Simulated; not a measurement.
# MgZnTl2, PBE: a self-consistent calculation at fixed positions

Program: an electronic-structure code (development build), plane waves with its own PAW datasets. The cell is a known structure type with other elements put in, then strained and with its atoms displaced. It was generated, and needn't be a real material.

## Input

Lengths are in Å, energies in eV and positions fractional. Keys for the starting density, mixing and convergence are left out.

```yaml
crystal:
  lattice:
    - [0.087715, 3.552169, 3.544635]
    - [3.585665, 0.056452, 3.575898]
    - [3.62194, 3.619707, 0.020177]
  atoms:
    - { symbol: Mg, position: [0.997006, 0.050926, 0.98996] }
    - { symbol: Zn, position: [0.499754, 0.541538, 0.508701] }
    - { symbol: Tl, position: [0.273926, 0.224041, 0.251325] }
    - { symbol: Tl, position: [0.745213, 0.771166, 0.768367] }
kpoints:
  mp_grid: { grid: [5, 5, 4], shift: [0.5, 0.5, 0.5] }
magnetization:
  spin_polarized: false
scf:
  occupations: { method: fermi_dirac }
  lower_state_search: "off"
hamiltonian:
  pseudopotentials: { kind: paw }
  xc: pbe
basis:
  ecutwfc: 420
```

## Result

- Free energy: -28130.5180 eV per cell, -7032.6295 eV per atom (its zero depends on the PAW datasets)
- Energy extrapolated to zero smearing: -28130.4876 eV per cell
- Valence electrons: 48
- k-points at the start of the run: 50
- Spin: not polarised

Electrons near each atom are the smooth valence density's integral over a sphere (radii in Å: Mg 1.40, Zn 1.40, Tl 1.40). The spheres may overlap, only waves up to 11 Å⁻¹ are summed, and the values aren't ionic charges.

| Atom | Electrons |
|---|---|
| Mg 1 | 8.86 |
| Zn 2 | 11.05 |
| Tl 3 | 11.37 |
| Tl 4 | 11.37 |

Long-wave Fourier components of the smooth valence density, as its integral over the cell times exp(-iG·r), in electrons:

| h k l | d, Å | Re | Im |
|---|---|---|---|
| 1 1 1 | 4.169 | -3.54 | 1.34 |
| 0 0 1 | 4.138 | -0.79 | 0.98 |
| 0 1 0 | 4.082 | 0.82 | 0.02 |
| 1 0 0 | 4.034 | -3.34 | 0.23 |
| 0 1 1 | 3.558 | 0.10 | -4.04 |
| 1 0 1 | 3.556 | 0.56 | 2.12 |
| 1 1 0 | 3.550 | -0.13 | -3.88 |
| 1 1 2 | 2.560 | 24.6 | -5.78 |
| 1 2 1 | 2.531 | 22.6 | -8.58 |
| 0 1 -1 | 2.517 | 24.4 | -3.15 |
| 2 1 1 | 2.508 | 24.3 | -5.56 |
| 1 0 -1 | 2.495 | 24.7 | 0.16 |
| 1 -1 0 | 2.473 | 23.7 | 3.30 |
| 1 2 2 | 2.174 | 2.47 | 0.73 |

This state isn't known to be the ground state.
